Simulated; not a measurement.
# N4Be4Ca2, PBE: a self-consistent calculation at fixed positions

Program: an electronic-structure code (development build), plane waves with its own PAW datasets. The cell is a crystal's, with a point defect. It was generated, and needn't be a real material.

## Input

Lengths are in Å, energies in eV and positions fractional. Keys for the starting density, mixing and convergence are left out.

```yaml
crystal:
  lattice:
    - [-2.873887, 2.860915, 3.492736]
    - [2.906341, -2.885167, 3.538576]
    - [2.833434, 2.844714, -3.512341]
  atoms:
    - { symbol: "N", position: [0.305156, 0.844928, 0.158048] }
    - { symbol: Be, position: [0.840918, 0.669153, 0.508215] }
    - { symbol: "N", position: [0.648214, 0.160734, 0.82577] }
    - { symbol: "N", position: [0.140195, 0.332111, 0.489718] }
    - { symbol: "N", position: [0.881721, 0.390354, 0.252242] }
    - { symbol: Be, position: [0.398746, 0.112744, 0.512617] }
    - { symbol: Be, position: [0.118134, 0.611841, 0.757668] }
    - { symbol: Be, position: [0.594726, 0.891683, 0.492188] }
    - { symbol: Ca, position: [0.244147, 0.22296, 0.016668] }
    - { symbol: Ca, position: [0.709239, 0.728153, 0.953992] }
kpoints:
  mp_grid: { grid: [4, 4, 5], shift: [0.0, 0.0, 0.0] }
magnetization:
  spin_polarized: false
scf:
  occupations: { method: fermi_dirac }
  lower_state_search: "off"
hamiltonian:
  pseudopotentials: { kind: paw }
  xc: pbe
basis:
  ecutwfc: 420
```

## Result

- Free energy: -5539.7640 eV per cell, -553.9764 eV per atom (its zero depends on the PAW datasets)
- Energy extrapolated to zero smearing: -5539.7263 eV per cell
- Valence electrons: 48
- k-points at the start of the run: 42
- Spin: not polarised

Electrons near each atom are the smooth valence density's integral over a sphere (radii in Å: N 1.02, Be 1.31, Ca 1.40). The spheres may overlap, only waves up to 11 Å⁻¹ are summed, and the values aren't ionic charges.

| Atom | Electrons |
|---|---|
| N 1 | 5.04 |
| Be 2 | 2.95 |
| N 3 | 5.01 |
| N 4 | 4.89 |
| N 5 | 4.82 |
| Be 6 | 3.98 |
| Be 7 | 3.55 |
| Be 8 | 3.55 |
| Ca 9 | 8.54 |
| Ca 10 | 8.52 |

Long-wave Fourier components of the smooth valence density, as the integral over the cell of the density times exp(-iG·r), in electrons:

| h k l | d, Å | Re | Im |
|---|---|---|---|
| 0 1 0 | 4.466 | -0.03 | -4.24 |
| 0 1 -1 | 4.445 | 3.78 | 0.69 |
| 1 0 -1 | 4.426 | 0.92 | 4.74 |
| 1 0 0 | 4.415 | -0.21 | -1.10 |
| 1 -1 0 | 4.075 | 2.22 | 1.08 |
| 0 0 1 | 4.018 | 10.3 | -1.65 |
| 1 1 -1 | 3.515 | 6.25 | -1.90 |
| 1 -1 -1 | 2.870 | 6.62 | -6.61 |
| 1 -1 1 | 2.853 | 5.32 | -0.03 |
| 0 2 -1 | 2.677 | -17.7 | -3.25 |
| 1 1 0 | 2.648 | -11.5 | -5.43 |
| 2 0 -1 | 2.647 | -18.3 | -0.95 |
| 1 1 -2 | 2.644 | -10.3 | 1.07 |
| 1 -2 0 | 2.429 | -2.54 | -2.53 |

This state isn't known to be the ground state.
